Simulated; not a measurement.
# Br, B3LYP: a self-consistent calculation at fixed positions

Program: an electronic-structure code (development build), plane waves with its own PAW datasets. The cell is a known structure type with other elements put in, at an estimated volume. It was generated, and needn't be a real material.

## Input

Lengths are in Å, energies in eV and positions fractional. Keys for the starting density, mixing and convergence are left out.

```yaml
crystal:
  lattice:
    - [-4.508355, 4.508355, 4.508355]
    - [4.508355, -4.508355, 4.508355]
    - [4.508355, 4.508355, -4.508355]
  atoms:
    - { symbol: Br, position: [0.0, 0.0, 0.0] }
kpoints:
  mp_grid: { grid: [2, 2, 2], shift: [0, 0, 0] }
magnetization:
  spin_polarized: false
scf:
  occupations: { method: fermi_dirac }
hamiltonian:
  pseudopotentials: { kind: paw }
  xc: b3lyp
basis:
  ecutwfc: 420
```

## Result

The hybrid ran on the mesh above. Its free energy and density were then corrected to a 3×3×3 mesh, by adding the change that a BLYP run showed between the two meshes.

- Free energy: -2792.0669 eV per cell, -2792.0669 eV per atom (its zero depends on the PAW datasets)
- Valence electrons: 7
- k-points at the start of the run: 3
- Spin: not polarised

Electrons near each atom are the smooth valence density's integral over a sphere (radii in Å: Br 1.40). The spheres may overlap, only waves up to 11 Å⁻¹ are summed, and the values aren't ionic charges.

| Atom | Electrons |
|---|---|
| Br 1 | 5.69 |

Long-wave Fourier components of the smooth valence density, as its integral over the cell times exp(-iG·r), in electrons:

| h k l | d, Å | Re | Im |
|---|---|---|---|
| 0 0 1 | 6.376 | 5.67 | 0.00 |
| 0 1 0 | 6.376 | 5.67 | 0.00 |
| 0 1 -1 | 6.376 | 5.67 | 0.00 |
| 1 0 0 | 6.376 | 5.67 | 0.00 |
| 1 0 -1 | 6.376 | 5.67 | 0.00 |
| 1 -1 0 | 6.376 | 5.67 | 0.00 |
| 1 1 -1 | 4.508 | 4.62 | 0.00 |
| 1 -1 1 | 4.508 | 4.62 | 0.00 |
| 1 -1 -1 | 4.508 | 4.62 | 0.00 |
| 0 2 -1 | 3.681 | 3.77 | 0.00 |
| 1 1 0 | 3.681 | 3.77 | 0.00 |
| 1 1 -2 | 3.681 | 3.77 | 0.00 |
| 2 0 -1 | 3.681 | 3.77 | 0.00 |
| 0 1 1 | 3.681 | 3.77 | 0.00 |

A later search on this cell and these settings reached a state 164 meV per atom lower, so the state above isn't the ground state.
